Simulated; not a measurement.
# Pb4O14N4F4, a composed functional: a self-consistent calculation at fixed positions

Program: an electronic-structure code (development build), plane waves with its own PAW datasets. The cell is a slab in vacuum. It was generated, and needn't be a real material.

## Input

Lengths are in Å, energies in eV and positions fractional. Keys for the starting density, mixing and convergence are left out.

```yaml
crystal:
  lattice:
    - [5.23197, 0.0, 0.0]
    - [-0.135649, 4.84906, 0.0]
    - [0.0, 0.0, 22.536362]
  atoms:
    - { symbol: Pb, position: [0.925704, 0.436165, 0.295598] }
    - { symbol: Pb, position: [0.849477, 0.928348, 0.632105] }
    - { symbol: Pb, position: [0.964916, 0.928895, 0.121521] }
    - { symbol: Pb, position: [0.89092, 0.433267, 0.458598] }
    - { symbol: O, position: [0.429099, 0.606316, 0.297586] }
    - { symbol: O, position: [0.347619, 0.096861, 0.635796] }
    - { symbol: O, position: [0.466091, 0.115699, 0.117642] }
    - { symbol: O, position: [0.389526, 0.605339, 0.456428] }
    - { symbol: O, position: [0.225623, 0.922428, 0.250753] }
    - { symbol: O, position: [0.151019, 0.42144, 0.58843] }
    - { symbol: O, position: [0.669314, 0.429196, 0.165934] }
    - { symbol: O, position: [0.591486, 0.920676, 0.502248] }
    - { symbol: O, position: [0.651746, 0.930825, 0.250224] }
    - { symbol: O, position: [0.570899, 0.417593, 0.587363] }
    - { symbol: O, position: [0.256558, 0.429469, 0.167395] }
    - { symbol: O, position: [0.164194, 0.922244, 0.50288] }
    - { symbol: "N", position: [0.434096, 0.83016, 0.268241] }
    - { symbol: "N", position: [0.356739, 0.317091, 0.605137] }
    - { symbol: "N", position: [0.466045, 0.323913, 0.150653] }
    - { symbol: "N", position: [0.38483, 0.823257, 0.488721] }
    - { symbol: F, position: [0.735034, 0.699622, 0.039653] }
    - { symbol: F, position: [0.65782, 0.204411, 0.377516] }
    - { symbol: F, position: [0.245801, 0.713552, 0.038955] }
    - { symbol: F, position: [0.16941, 0.204162, 0.377118] }
    - { symbol: O, position: [0.991817, 0.226626, 0.038374] }
    - { symbol: O, position: [0.913193, 0.719209, 0.376595] }
kpoints:
  mp_grid: { grid: [4, 4, 1], shift: [0.0, 0.5, 0.0] }
magnetization:
  spin_polarized: false
scf:
  occupations: { method: fermi_dirac, width: 0.0619 }
  lower_state_search: "off"
hamiltonian:
  pseudopotentials: { kind: paw }
  xc: { exchange: r2scan, correlation: pbesol }
basis:
  ecutwfc: 500
```

## Result

- Free energy: -60469.6058 eV per cell, -2325.7541 eV per atom (its zero depends on the PAW datasets)
- Energy extrapolated to zero smearing: -60469.4443 eV per cell
- Valence electrons: 188
- k-points at the start of the run: 8
- Spin: not polarised

Electrons near each atom are the smooth valence density's integral over a sphere (radii in Å: Pb 1.40, O 0.95, N 1.02, F 0.96). The spheres may overlap, only waves up to 11 Å⁻¹ are summed, and the values aren't ionic charges.

| Atom | Electrons |
|---|---|
| Pb 1 | 11.68 |
| Pb 2 | 11.61 |
| Pb 3 | 11.67 |
| Pb 4 | 11.73 |
| O 5 | 5.93 |
| O 6 | 5.97 |
| O 7 | 5.96 |
| O 8 | 5.91 |
| O 9 | 5.97 |
| O 10 | 5.96 |
| O 11 | 6.06 |
| O 12 | 6.09 |
| O 13 | 5.89 |
| O 14 | 5.93 |
| O 15 | 5.92 |
| O 16 | 5.89 |
| N 17 | 6.52 |
| N 18 | 6.58 |
| N 19 | 6.76 |
| N 20 | 6.63 |
| F 21 | 6.49 |
| F 22 | 6.61 |
| F 23 | 6.46 |
| F 24 | 6.59 |
| O 25 | 5.15 |
| O 26 | 5.38 |

Long-wave Fourier components of the smooth valence density, as its integral over the cell times exp(-iG·r), in electrons:

| h k l | d, Å | Re | Im |
|---|---|---|---|
| 0 0 1 | 22.536 | -41.0 | -64.0 |
| 0 0 2 | 11.268 | 17.2 | -35.4 |
| 0 0 3 | 7.512 | 4.41 | -1.98 |
| 0 0 4 | 5.634 | -15.6 | -14.1 |
| 1 0 0 | 5.230 | 4.59 | 0.38 |
| 1 0 1 | 5.095 | 4.81 | -1.26 |
| 1 0 -1 | 5.095 | 0.83 | 2.15 |
| 0 1 0 | 4.849 | -0.23 | 0.50 |
| 1 0 2 | 4.744 | 0.72 | 5.10 |
| 1 0 -2 | 4.744 | 11.6 | -8.77 |
| 0 1 1 | 4.741 | 7.24 | 15.7 |
| 0 1 -1 | 4.741 | 3.02 | -2.36 |
| 0 0 5 | 4.507 | -1.20 | -23.5 |
| 0 1 2 | 4.454 | -5.76 | -10.0 |

This state isn't known to be the ground state.
